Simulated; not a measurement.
# Pd2Cd4, r2SCAN: a self-consistent calculation at fixed positions

Program: an electronic-structure code (development build), plane waves with its own PAW datasets. The cell is a known structure type with other elements put in, at an estimated volume. It was generated, and needn't be a real material.

## Input

Lengths are in Å, energies in eV and positions fractional. Keys for the starting density, mixing and convergence are left out.

```yaml
crystal:
  lattice:
    - [5.63843408, 0.0, 0.0]
    - [0.0, 5.70709273, 0.0]
    - [0.0, 0.0, 3.94347048]
  atoms:
    - { symbol: Pd, position: [0.0, 0.0, 0.0] }
    - { symbol: Pd, position: [0.5, 0.5, 0.5] }
    - { symbol: Cd, position: [0.267, 0.35, 0.0] }
    - { symbol: Cd, position: [0.733, 0.65, 0.0] }
    - { symbol: Cd, position: [0.767, 0.15, 0.5] }
    - { symbol: Cd, position: [0.233, 0.85, 0.5] }
kpoints:
  mp_grid: { grid: [3, 3, 5], shift: [0.5, 0.5, 0.5] }
magnetization:
  spin_polarized: false
scf:
  occupations: { method: fermi_dirac }
  lower_state_search: "off"
hamiltonian:
  pseudopotentials: { kind: paw }
  xc: r2scan
basis:
  ecutwfc: 500
```

## Result

- Free energy: -47043.4116 eV per cell, -7840.5686 eV per atom (its zero depends on the PAW datasets)
- Energy extrapolated to zero smearing: -47043.3850 eV per cell
- Valence electrons: 116
- k-points at the start of the run: 12
- Spin: not polarised

Electrons near each atom are the smooth valence density's integral over a sphere (radii in Å: Pd 1.40, Cd 1.40). The spheres may overlap, only waves up to 11 Å⁻¹ are summed, and the values aren't ionic charges.

| Atom | Electrons |
|---|---|
| Pd 1 | 17.71 |
| Pd 2 | 17.71 |
| Cd 3 | 18.91 |
| Cd 4 | 18.91 |
| Cd 5 | 18.91 |
| Cd 6 | 18.91 |

Long-wave Fourier components of the smooth valence density, as its integral over the cell times exp(-iG·r), in electrons:

| h k l | d, Å | Re | Im |
|---|---|---|---|
| 1 1 0 | 4.011 | 32.0 | 0.00 |
| 1 -1 0 | 4.011 | 32.0 | 0.00 |
| 0 1 1 | 3.244 | -8.38 | 0.00 |
| 0 1 -1 | 3.244 | -8.38 | 0.00 |
| 1 0 1 | 3.232 | 18.7 | 0.00 |
| 1 0 -1 | 3.232 | 18.7 | 0.00 |
| 0 2 0 | 2.853 | 6.30 | 0.00 |
| 2 0 0 | 2.819 | -28.2 | 0.00 |
| 1 1 1 | 2.812 | -41.3 | 0.00 |
| 1 1 -1 | 2.812 | -41.3 | 0.00 |
| 1 -1 1 | 2.812 | 41.3 | 0.00 |
| 1 -1 -1 | 2.812 | 41.3 | 0.00 |
| 1 2 0 | 2.546 | 44.9 | 0.00 |
| 1 -2 0 | 2.546 | -44.9 | 0.00 |

This state isn't known to be the ground state.
